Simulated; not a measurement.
# CH4, a composed functional: a self-consistent calculation at fixed positions

Program: an electronic-structure code (development build), plane waves with its own PAW datasets. The system is an isolated atom, molecule or cluster in a periodic box.

## Input

Lengths are in Å, energies in eV and positions fractional. Keys for the starting density, mixing and convergence are left out.

```yaml
crystal:
  lattice:
    - [13.269985, 0.0, 0.0]
    - [0.0, 13.489664, 0.0]
    - [0.0, 0.0, 13.401918]
  atoms:
    - { symbol: C, position: [0.474226381, 0.489234554, 0.486669623] }
    - { symbol: H, position: [0.452050431, 0.563375972, 0.4572426] }
    - { symbol: H, position: [0.44454933, 0.436624028, 0.439482731] }
    - { symbol: H, position: [0.556147848, 0.487217123, 0.492646424] }
    - { symbol: H, position: [0.443852152, 0.481573602, 0.560517269] }
kpoints:
  mp_grid: { grid: [1, 1, 1], shift: [0.0, 0.0, 0.0] }
magnetization:
  spin_polarized: false
scf:
  occupations: { method: fermi_dirac }
  lower_state_search: "off"
hamiltonian:
  pseudopotentials: { kind: paw }
  xc:
    exchange: { pbe: { weight: 1.0, kappa: 0.536, mu: 0.2631 } }
    correlation: pbesol
basis:
  ecutwfc: 420
```

## Result

- Free energy: -317.4578 eV per cell, -63.4916 eV per atom (its zero depends on the PAW datasets)
- Energy extrapolated to zero smearing: -317.4578 eV per cell
- Valence electrons: 8
- k-points at the start of the run: 1
- Spin: not polarised

Electrons near each atom are the smooth valence density's integral over a sphere (radii in Å: C 1.06, H 0.66). The spheres may overlap, only waves up to 11 Å⁻¹ are summed, and the values aren't ionic charges.

| Atom | Electrons |
|---|---|
| C 1 | 4.66 |
| H 2 | 0.84 |
| H 3 | 0.95 |
| H 4 | 0.87 |
| H 5 | 0.89 |

Long-wave Fourier components of the smooth valence density, as its integral over the cell times exp(-iG·r), in electrons:

| h k l | d, Å | Re | Im |
|---|---|---|---|
| 0 1 0 | 13.490 | -7.64 | -0.45 |
| 0 0 1 | 13.402 | -7.62 | -0.63 |
| 1 0 0 | 13.270 | -7.54 | -1.25 |
| 0 1 1 | 9.508 | 7.26 | 1.00 |
| 0 1 -1 | 9.508 | 7.31 | -0.15 |
| 1 1 0 | 9.460 | 7.13 | 1.60 |
| 1 -1 0 | 9.460 | 7.27 | 0.75 |
| 1 0 1 | 9.430 | 7.08 | 1.76 |
| 1 0 -1 | 9.430 | 7.29 | 0.57 |
| 1 1 1 | 7.729 | -6.70 | -2.03 |
| 1 1 -1 | 7.729 | -6.92 | -0.95 |
| 1 -1 1 | 7.729 | -6.86 | -1.25 |
| 1 -1 -1 | 7.729 | -7.00 | -0.15 |
| 0 2 0 | 6.745 | 6.67 | 0.84 |

This state isn't known to be the ground state.
